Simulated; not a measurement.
# W2Ge4, PBE: a self-consistent calculation at fixed positions

Program: an electronic-structure code (development build), plane waves with its own PAW datasets. The cell is strained, with displaced atoms. It was generated, and needn't be a real material.

## Input

Lengths are in Å, energies in eV and positions fractional. Keys for the starting density, mixing and convergence are left out.

```yaml
crystal:
  lattice:
    - [-1.611101, 1.612966, 4.4881]
    - [3.256951, 0.047798, -0.004857]
    - [0.095597, 6.568239, -0.007734]
  atoms:
    - { symbol: W, position: [0.01628, 0.968236, 0.015749] }
    - { symbol: W, position: [0.016459, 0.885686, 0.470145] }
    - { symbol: Ge, position: [0.655135, 0.32889, 0.81869] }
    - { symbol: Ge, position: [0.645844, 0.417628, 0.297512] }
    - { symbol: Ge, position: [0.338975, 0.678907, 0.7106] }
    - { symbol: Ge, position: [0.32105, 0.768695, 0.173116] }
kpoints:
  mp_grid: { grid: [4, 6, 3], shift: [0.5, 0.5, 0.0] }
magnetization:
  spin_polarized: false
scf:
  occupations: { method: fermi_dirac }
  lower_state_search: "off"
hamiltonian:
  pseudopotentials: { kind: paw }
  xc: pbe
basis:
  ecutwfc: 420
```

## Result

- Free energy: -37944.9345 eV per cell, -6324.1558 eV per atom (its zero depends on the PAW datasets)
- Energy extrapolated to zero smearing: -37944.8890 eV per cell
- Valence electrons: 84
- k-points at the start of the run: 36
- Spin: not polarised

Electrons near each atom are the smooth valence density's integral over a sphere (radii in Å: W 1.40, Ge 1.40). The spheres may overlap, only waves up to 11 Å⁻¹ are summed, and the values aren't ionic charges.

| Atom | Electrons |
|---|---|
| W 1 | 12.68 |
| W 2 | 12.59 |
| Ge 3 | 13.19 |
| Ge 4 | 13.33 |
| Ge 5 | 13.23 |
| Ge 6 | 13.81 |

Long-wave Fourier components of the smooth valence density, as its integral over the cell times exp(-iG·r), in electrons:

| h k l | d, Å | Re | Im |
|---|---|---|---|
| 0 0 1 | 6.171 | 4.46 | -2.96 |
| 1 0 0 | 4.488 | -4.10 | -3.67 |
| 1 0 1 | 4.418 | -1.26 | -4.77 |
| 1 0 -1 | 3.153 | -1.15 | 1.87 |
| 0 0 2 | 3.086 | -14.3 | 1.53 |
| 1 0 2 | 3.081 | 8.23 | -1.15 |
| 1 -1 0 | 3.064 | -5.45 | -14.8 |
| 0 1 0 | 3.058 | -3.24 | 11.7 |
| 0 1 1 | 2.911 | 8.01 | -5.91 |
| 1 -1 1 | 2.848 | -10.6 | -2.07 |
| 1 -1 -1 | 2.651 | 4.15 | 4.89 |
| 0 1 -1 | 2.596 | -0.48 | 0.02 |
| 2 0 1 | 2.387 | -4.62 | -0.86 |
| 0 1 2 | 2.346 | 36.6 | -4.59 |

This state isn't known to be the ground state.
